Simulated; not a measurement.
# Si4Hg4Tb2, PBE: a self-consistent calculation at fixed positions

Program: an electronic-structure code (development build), plane waves with its own PAW datasets. The cell is a known structure type with other elements put in, at an estimated volume. It was generated, and needn't be a real material.

## Input

Lengths are in Å, energies in eV and positions fractional. Keys for the starting density, mixing and convergence are left out.

```yaml
crystal:
  lattice:
    - [0.0, 4.35713448, 0.0]
    - [8.71426896, 0.0, 0.0]
    - [2.17856674, 2.17856674, -5.36013775]
  atoms:
    - { symbol: Si, position: [0.372, 0.186, 0.256] }
    - { symbol: Si, position: [0.372, 0.686, 0.256] }
    - { symbol: Si, position: [0.628, 0.314, 0.744] }
    - { symbol: Si, position: [0.628, 0.814, 0.744] }
    - { symbol: Hg, position: [0.75, 0.125, 0.5] }
    - { symbol: Hg, position: [0.75, 0.625, 0.5] }
    - { symbol: Hg, position: [0.25, 0.375, 0.5] }
    - { symbol: Hg, position: [0.25, 0.875, 0.5] }
    - { symbol: Tb, position: [0.0, 0.0, 0.0], spin: 6.0 }
    - { symbol: Tb, position: [0.0, 0.5, 0.0], spin: -6.0 }
kpoints:
  mp_grid: { grid: [5, 3, 4], shift: [0.5, 0.5, 0.0] }
magnetization:
  spin_polarized: true
scf:
  occupations: { method: gaussian, width: 0.2222 }
hamiltonian:
  pseudopotentials: { kind: paw }
  xc: pbe
basis:
  ecutwfc: 420
```

## Result

- Free energy: -77683.1321 eV per cell, -7768.3132 eV per atom (its zero depends on the PAW datasets)
- Energy extrapolated to zero smearing: -77682.9252 eV per cell
- Valence electrons: 134
- k-points at the start of the run: 31
- Spin: collinear
- Total spin moment of the cell: about 0.0 μB

Electrons near each atom are the smooth valence density's integral over a sphere (radii in Å: Si 1.40, Hg 1.40, Tb 1.40). The spheres may overlap, only waves up to 11 Å⁻¹ are summed, and the values aren't ionic charges. The spin moments are the program's own, from other spheres that don't overlap.

| Atom | Electrons | Spin moment, μB |
|---|---|---|
| Si 1 | 3.46 | 0.00 |
| Si 2 | 3.46 | 0.00 |
| Si 3 | 3.46 | 0.00 |
| Si 4 | 3.46 | 0.00 |
| Hg 5 | 18.92 | 0.00 |
| Hg 6 | 18.92 | 0.00 |
| Hg 7 | 18.92 | 0.00 |
| Hg 8 | 18.92 | 0.00 |
| Tb 9 | 16.69 | 5.64 |
| Tb 10 | 16.69 | -5.64 |

Long-wave Fourier components of the smooth valence density, as its integral over the cell times exp(-iG·r), in electrons:

| h k l | d, Å | Re | Im |
|---|---|---|---|
| 0 0 1 | 5.360 | -36.9 | 0.00 |
| 0 2 0 | 4.037 | 22.3 | 0.00 |
| 1 0 0 | 4.037 | 22.3 | 0.00 |
| 1 0 1 | 4.037 | 22.3 | 0.00 |
| 0 2 1 | 4.037 | 22.3 | 0.00 |
| 1 2 1 | 3.081 | -23.0 | 0.00 |
| 1 -2 0 | 3.081 | -23.0 | 0.00 |
| 0 2 -1 | 2.763 | 24.1 | 0.00 |
| 1 0 2 | 2.763 | 24.0 | 0.00 |
| 1 0 -1 | 2.763 | 24.1 | 0.00 |
| 0 2 2 | 2.763 | 24.0 | 0.00 |
| 0 0 2 | 2.680 | 63.0 | 0.00 |
| 1 -2 1 | 2.671 | 65.7 | 0.00 |
| 1 2 0 | 2.671 | 65.7 | 0.00 |

This state isn't known to be the ground state. An open f shell has many self-consistent states, and a run often ends in a higher one.
